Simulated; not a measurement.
# Os4Se8, RPBE: a self-consistent calculation at fixed positions

Program: an electronic-structure code (development build), plane waves with its own PAW datasets. The cell is strained, with displaced atoms. It was generated, and needn't be a real material.

## Input

Lengths are in Å, energies in eV and positions fractional. Keys for the starting density, mixing and convergence are left out.

```yaml
crystal:
  lattice:
    - [5.827411, 0.018958, -0.021106]
    - [0.018958, 5.885001, 0.019565]
    - [-0.021106, 0.019565, 5.837221]
  atoms:
    - { symbol: Os, position: [0.986683, 0.983831, 0.001409] }
    - { symbol: Os, position: [0.481865, 0.014074, 0.481911] }
    - { symbol: Os, position: [0.476818, 0.506795, 0.999491] }
    - { symbol: Os, position: [0.993024, 0.505896, 0.50431] }
    - { symbol: Se, position: [0.373183, 0.393238, 0.389619] }
    - { symbol: Se, position: [0.094867, 0.601212, 0.902409] }
    - { symbol: Se, position: [0.873623, 0.123005, 0.590011] }
    - { symbol: Se, position: [0.625915, 0.885695, 0.072744] }
    - { symbol: Se, position: [0.605226, 0.61869, 0.611064] }
    - { symbol: Se, position: [0.907449, 0.38612, 0.120774] }
    - { symbol: Se, position: [0.111508, 0.886574, 0.41102] }
    - { symbol: Se, position: [0.406351, 0.117689, 0.856956] }
kpoints:
  mp_grid: { grid: [3, 3, 3], shift: [0.0, 0.5, 0.5] }
magnetization:
  spin_polarized: false
scf:
  occupations: { method: fermi_dirac, width: 0.1249 }
  lower_state_search: "off"
hamiltonian:
  pseudopotentials: { kind: paw }
  xc: rpbe
basis:
  ecutwfc: 420
```

## Result

- Free energy: -89388.5855 eV per cell, -7449.0488 eV per atom (its zero depends on the PAW datasets)
- Energy extrapolated to zero smearing: -89388.5813 eV per cell
- Valence electrons: 192
- k-points at the start of the run: 14
- Spin: not polarised

Electrons near each atom are the smooth valence density's integral over a sphere (radii in Å: Os 1.40, Se 1.40). The spheres may overlap, only waves up to 11 Å⁻¹ are summed, and the values aren't ionic charges.

| Atom | Electrons |
|---|---|
| Os 1 | 15.20 |
| Os 2 | 15.32 |
| Os 3 | 15.18 |
| Os 4 | 15.32 |
| Se 5 | 15.58 |
| Se 6 | 15.79 |
| Se 7 | 15.50 |
| Se 8 | 15.69 |
| Se 9 | 15.43 |
| Se 10 | 15.61 |
| Se 11 | 15.61 |
| Se 12 | 15.54 |

Long-wave Fourier components of the smooth valence density, as its integral over the cell times exp(-iG·r), in electrons:

| h k l | d, Å | Re | Im |
|---|---|---|---|
| 0 1 0 | 5.885 | -1.68 | 0.35 |
| 0 0 1 | 5.837 | -2.18 | 2.09 |
| 1 0 0 | 5.827 | 1.63 | -0.23 |
| 0 1 1 | 4.158 | -3.06 | 6.73 |
| 1 1 0 | 4.154 | -4.39 | 6.15 |
| 1 0 -1 | 4.139 | 2.14 | 8.59 |
| 0 1 -1 | 4.130 | -0.62 | 2.32 |
| 1 -1 0 | 4.127 | -1.74 | 3.04 |
| 1 0 1 | 4.109 | -1.34 | -1.88 |
| 1 -1 -1 | 3.386 | -2.15 | 7.49 |
| 1 1 -1 | 3.385 | -4.05 | 8.16 |
| 1 1 1 | 3.384 | -4.64 | 2.97 |
| 1 -1 1 | 3.354 | 3.78 | 6.04 |
| 0 2 0 | 2.942 | 47.7 | -1.24 |

This state isn't known to be the ground state.
